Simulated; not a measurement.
# Nb3Mn3Sn3, r2SCAN with spin-orbit coupling: a self-consistent calculation at fixed positions

Program: an electronic-structure code (development build), plane waves with its own PAW datasets. The cell is a known structure type with other elements put in, then strained and with its atoms displaced. It was generated, and needn't be a real material.

## Input

Lengths are in Å, energies in eV and positions fractional. Keys for the starting density, mixing and convergence are left out.

```yaml
crystal:
  lattice:
    - [6.956659, 0.051505, -0.036042]
    - [-3.433724, 5.955236, 0.040808]
    - [-0.019959, 0.014571, 3.784964]
  atoms:
    - { symbol: Nb, position: [0.580892, 0.998487, 0.488132] }
    - { symbol: Nb, position: [0.409892, 0.410931, 0.487724] }
    - { symbol: Nb, position: [0.99789, 0.595669, 0.510336] }
    - { symbol: Mn, position: [0.241858, 0.999663, 0.013769] }
    - { symbol: Mn, position: [0.765393, 0.762815, 0.993476] }
    - { symbol: Mn, position: [0.997624, 0.244042, 0.990734] }
    - { symbol: Sn, position: [0.334808, 0.662307, 0.977956] }
    - { symbol: Sn, position: [0.668057, 0.342678, 0.00477] }
    - { symbol: Sn, position: [0.007245, 0.987445, 0.507539] }
kpoints:
  mp_grid: { grid: [3, 3, 5], shift: [0.5, 0.5, 0.5] }
magnetization:
  noncollinear: true
  spin_orbit: true
scf:
  occupations: { method: fermi_dirac }
hamiltonian:
  pseudopotentials: { kind: paw_fr }
  xc: r2scan
basis:
  ecutwfc: 500
```

## Result

- Free energy: -43464.8493 eV per cell, -4829.4277 eV per atom (its zero depends on the PAW datasets)
- Energy extrapolated to zero smearing: -43464.7004 eV per cell
- Valence electrons: 126
- k-points at the start of the run: 23
- Spin: spinor wavefunctions, with every site's spin moment under 0.01 μB

Electrons near each atom are the smooth valence density's integral over a sphere (radii in Å: Nb 1.40, Mn 1.40, Sn 1.40). The spheres may overlap, only waves up to 11 Å⁻¹ are summed, and the values aren't ionic charges.

| Atom | Electrons |
|---|---|
| Nb 1 | 11.13 |
| Nb 2 | 11.20 |
| Nb 3 | 11.22 |
| Mn 4 | 14.65 |
| Mn 5 | 14.64 |
| Mn 6 | 14.49 |
| Sn 7 | 12.70 |
| Sn 8 | 12.70 |
| Sn 9 | 12.88 |

Long-wave Fourier components of the smooth valence density, as its integral over the cell times exp(-iG·r), in electrons:

| h k l | d, Å | Re | Im |
|---|---|---|---|
| 1 0 0 | 6.052 | 7.81 | -0.68 |
| 0 1 0 | 5.980 | 6.99 | 1.63 |
| 1 -1 0 | 5.974 | 7.95 | -2.59 |
| 0 0 1 | 3.785 | 19.9 | 0.94 |
| 1 1 0 | 3.482 | 7.54 | -5.67 |
| 2 -1 0 | 3.478 | 8.63 | 4.36 |
| 1 -2 0 | 3.437 | 6.46 | -8.11 |
| 1 0 -1 | 3.216 | 0.56 | -1.03 |
| 1 -1 -1 | 3.216 | 2.35 | 1.46 |
| 0 1 1 | 3.209 | -2.51 | -2.35 |
| 1 0 1 | 3.201 | 0.22 | 2.96 |
| 0 1 -1 | 3.187 | 0.80 | 0.50 |
| 1 -1 1 | 3.179 | -2.18 | 1.25 |
| 2 0 0 | 3.026 | 2.93 | 1.24 |

A later search on this cell and these settings reached a lower state, so the state above isn't the ground state.
